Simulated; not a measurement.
# RbCdF3, HSE06 with spin-orbit coupling: a self-consistent calculation at fixed positions

Program: an electronic-structure code (development build), plane waves with its own PAW datasets. The cell is a known structure type with other elements put in, at an estimated volume. It was generated, and needn't be a real material.

## Input

Lengths are in Å, energies in eV and positions fractional. Keys for the starting density, mixing and convergence are left out.

```yaml
crystal:
  lattice:
    - [4.594661, 0.0, 0.0]
    - [0.0, 4.594661, 0.0]
    - [0.0, 0.0, 4.594661]
  atoms:
    - { symbol: Rb, position: [0.0, 0.0, 0.0] }
    - { symbol: Cd, position: [0.5, 0.5, 0.5] }
    - { symbol: F, position: [0.0, 0.5, 0.5] }
    - { symbol: F, position: [0.5, 0.0, 0.5] }
    - { symbol: F, position: [0.5, 0.5, 0.0] }
kpoints:
  mp_grid: { grid: [2, 2, 2], shift: [0, 0, 0] }
magnetization:
  noncollinear: true
  spin_orbit: true
scf:
  occupations: { method: fermi_dirac }
hamiltonian:
  pseudopotentials: { kind: paw_fr }
  xc: hse06
basis:
  ecutwfc: 420
```

## Result

The hybrid ran on the mesh above. Its free energy and density were then corrected to a 4×4×4 mesh, by adding the change that a PBE run showed between the two meshes.

- Free energy: -13954.6146 eV per cell, -2790.9229 eV per atom (its zero depends on the PAW datasets)
- Valence electrons: 50
- k-points at the start of the run: 4
- Spin: spinor wavefunctions, with every site's spin moment under 0.01 μB

Electrons near each atom are the smooth valence density's integral over a sphere (radii in Å: Rb 1.40, Cd 1.40, F 0.96). The spheres may overlap, only waves up to 11 Å⁻¹ are summed, and the values aren't ionic charges.

| Atom | Electrons |
|---|---|
| Rb 1 | 7.43 |
| Cd 2 | 18.47 |
| F 3 | 6.71 |
| F 4 | 6.71 |
| F 5 | 6.71 |

Long-wave Fourier components of the smooth valence density, as its integral over the cell times exp(-iG·r), in electrons:

| h k l | d, Å | Re | Im |
|---|---|---|---|
| 0 0 1 | 4.595 | -16.7 | 0.00 |
| 0 1 0 | 4.595 | -16.7 | 0.00 |
| 1 0 0 | 4.595 | -16.7 | 0.00 |
| 0 1 1 | 3.249 | 12.9 | 0.00 |
| 0 1 -1 | 3.249 | 12.9 | 0.00 |
| 1 0 1 | 3.249 | 12.9 | 0.00 |
| 1 0 -1 | 3.249 | 12.9 | 0.00 |
| 1 1 0 | 3.249 | 12.9 | 0.00 |
| 1 -1 0 | 3.249 | 12.9 | 0.00 |
| 1 1 1 | 2.653 | 6.61 | 0.00 |
| 1 1 -1 | 2.653 | 6.61 | 0.00 |
| 1 -1 1 | 2.653 | 6.61 | 0.00 |
| 1 -1 -1 | 2.653 | 6.61 | 0.00 |
| 0 0 2 | 2.297 | 27.4 | 0.00 |

This state isn't known to be the ground state.
